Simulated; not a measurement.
# P2Ag4, PBE: a self-consistent calculation at fixed positions

Program: an electronic-structure code (development build), plane waves with its own PAW datasets. The cell is a known structure type with other elements put in, at an estimated volume. It was generated, and needn't be a real material.

## Input

Lengths are in Å, energies in eV and positions fractional. Keys for the starting density, mixing and convergence are left out.

```yaml
crystal:
  lattice:
    - [6.086668, 0.0, 0.0]
    - [0.0, 6.086668, 0.0]
    - [0.0, 0.0, 3.46915]
  atoms:
    - { symbol: P, position: [0.0, 0.0, 0.0] }
    - { symbol: P, position: [0.5, 0.5, 0.5] }
    - { symbol: Ag, position: [0.3, 0.3, 0.0] }
    - { symbol: Ag, position: [0.2, 0.8, 0.5] }
    - { symbol: Ag, position: [0.7, 0.7, 0.0] }
    - { symbol: Ag, position: [0.8, 0.2, 0.5] }
kpoints:
  mp_grid: { grid: [3, 3, 5], shift: [0.5, 0.5, 0.5] }
magnetization:
  spin_polarized: false
scf:
  occupations: { method: gaussian, width: 0.0184 }
  lower_state_search: "off"
hamiltonian:
  pseudopotentials: { kind: paw }
  xc: pbe
basis:
  ecutwfc: 420
```

## Result

- Free energy: -31871.8369 eV per cell, -5311.9728 eV per atom (its zero depends on the PAW datasets)
- Energy extrapolated to zero smearing: -31871.8364 eV per cell
- Valence electrons: 86
- k-points at the start of the run: 9
- Spin: not polarised

Electrons near each atom are the smooth valence density's integral over a sphere (radii in Å: P 1.39, Ag 1.40). The spheres may overlap, only waves up to 11 Å⁻¹ are summed, and the values aren't ionic charges.

| Atom | Electrons |
|---|---|
| P 1 | 4.70 |
| P 2 | 4.70 |
| Ag 3 | 18.09 |
| Ag 4 | 18.09 |
| Ag 5 | 18.09 |
| Ag 6 | 18.09 |

Long-wave Fourier components of the smooth valence density, as its integral over the cell times exp(-iG·r), in electrons:

| h k l | d, Å | Re | Im |
|---|---|---|---|
| 1 1 0 | 4.304 | 12.0 | 0.00 |
| 1 -1 0 | 4.304 | 12.0 | 0.00 |
| 0 2 0 | 3.043 | -37.6 | 0.00 |
| 2 0 0 | 3.043 | -37.6 | 0.00 |
| 0 1 1 | 3.014 | -12.1 | 0.00 |
| 0 1 -1 | 3.014 | -12.1 | 0.00 |
| 1 0 1 | 3.014 | -12.1 | 0.00 |
| 1 0 -1 | 3.014 | -12.1 | 0.00 |
| 1 2 0 | 2.722 | 26.2 | 0.00 |
| 1 -2 0 | 2.722 | -26.2 | 0.00 |
| 2 1 0 | 2.722 | 26.2 | 0.00 |
| 2 -1 0 | 2.722 | -26.2 | 0.00 |
| 1 1 1 | 2.701 | -42.0 | 0.00 |
| 1 1 -1 | 2.701 | -42.0 | 0.00 |

This state isn't known to be the ground state.
